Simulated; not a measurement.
# KNdS2, PBE: a self-consistent calculation at fixed positions

Program: an electronic-structure code (development build), plane waves with its own PAW datasets. The cell matches entry 2020009 of the Crystallography Open Database, at 1.008 times its volume per atom.

## Input

Lengths are in Å, energies in eV and positions fractional. Keys for the starting density, mixing and convergence are left out.

```yaml
crystal:
  lattice:
    - [4.17312, 0.0, 0.0]
    - [-2.08656, 3.614031, 0.0]
    - [-2.08656, 1.204677, 7.31832]
  atoms:
    - { symbol: K, position: [0.0, 0.0, 0.0] }
    - { symbol: Nd, position: [0.5, 0.5, 0.5] }
    - { symbol: S, position: [0.23595, 0.76405, 0.70785] }
    - { symbol: S, position: [0.76405, 0.23595, 0.29215] }
kpoints:
  mp_grid: { grid: [5, 5, 3], shift: [0.0, 0.0, 0.5] }
magnetization:
  spin_polarized: false
scf:
  occupations: { method: fermi_dirac }
  lower_state_search: "off"
hamiltonian:
  pseudopotentials: { kind: paw }
  xc: pbe
basis:
  ecutwfc: 420
```

## Result

- Free energy: -10678.6434 eV per cell, -2669.6609 eV per atom (its zero depends on the PAW datasets)
- Energy extrapolated to zero smearing: -10678.3239 eV per cell
- Valence electrons: 35
- k-points at the start of the run: 24
- Spin: not polarised

Electrons near each atom are the smooth valence density's integral over a sphere (radii in Å: K 1.40, Nd 1.40, S 1.32). The spheres may overlap, only waves up to 11 Å⁻¹ are summed, and the values aren't ionic charges.

| Atom | Electrons |
|---|---|
| K 1 | 7.85 |
| Nd 2 | 11.47 |
| S 3 | 5.35 |
| S 4 | 5.35 |

Long-wave Fourier components of the smooth valence density, as its integral over the cell times exp(-iG·r), in electrons:

| h k l | d, Å | Re | Im |
|---|---|---|---|
| 0 0 1 | 7.318 | -6.87 | 0.00 |
| 0 0 2 | 3.659 | 7.81 | 0.00 |
| 1 0 0 | 3.566 | -1.43 | 0.00 |
| 1 -1 -1 | 3.566 | -1.43 | 0.00 |
| 0 1 0 | 3.566 | -1.43 | 0.00 |
| 1 0 -1 | 3.433 | 6.73 | 0.00 |
| 1 -1 0 | 3.433 | 6.73 | 0.00 |
| 0 1 1 | 3.433 | 6.73 | 0.00 |
| 1 0 1 | 3.018 | 16.8 | 0.00 |
| 1 -1 -2 | 3.018 | 16.8 | 0.00 |
| 0 1 -1 | 3.018 | 16.8 | 0.00 |
| 0 1 2 | 2.790 | 0.76 | 0.00 |
| 1 0 -2 | 2.790 | 0.76 | 0.00 |
| 1 -1 1 | 2.790 | 0.76 | 0.00 |

This state isn't known to be the ground state.
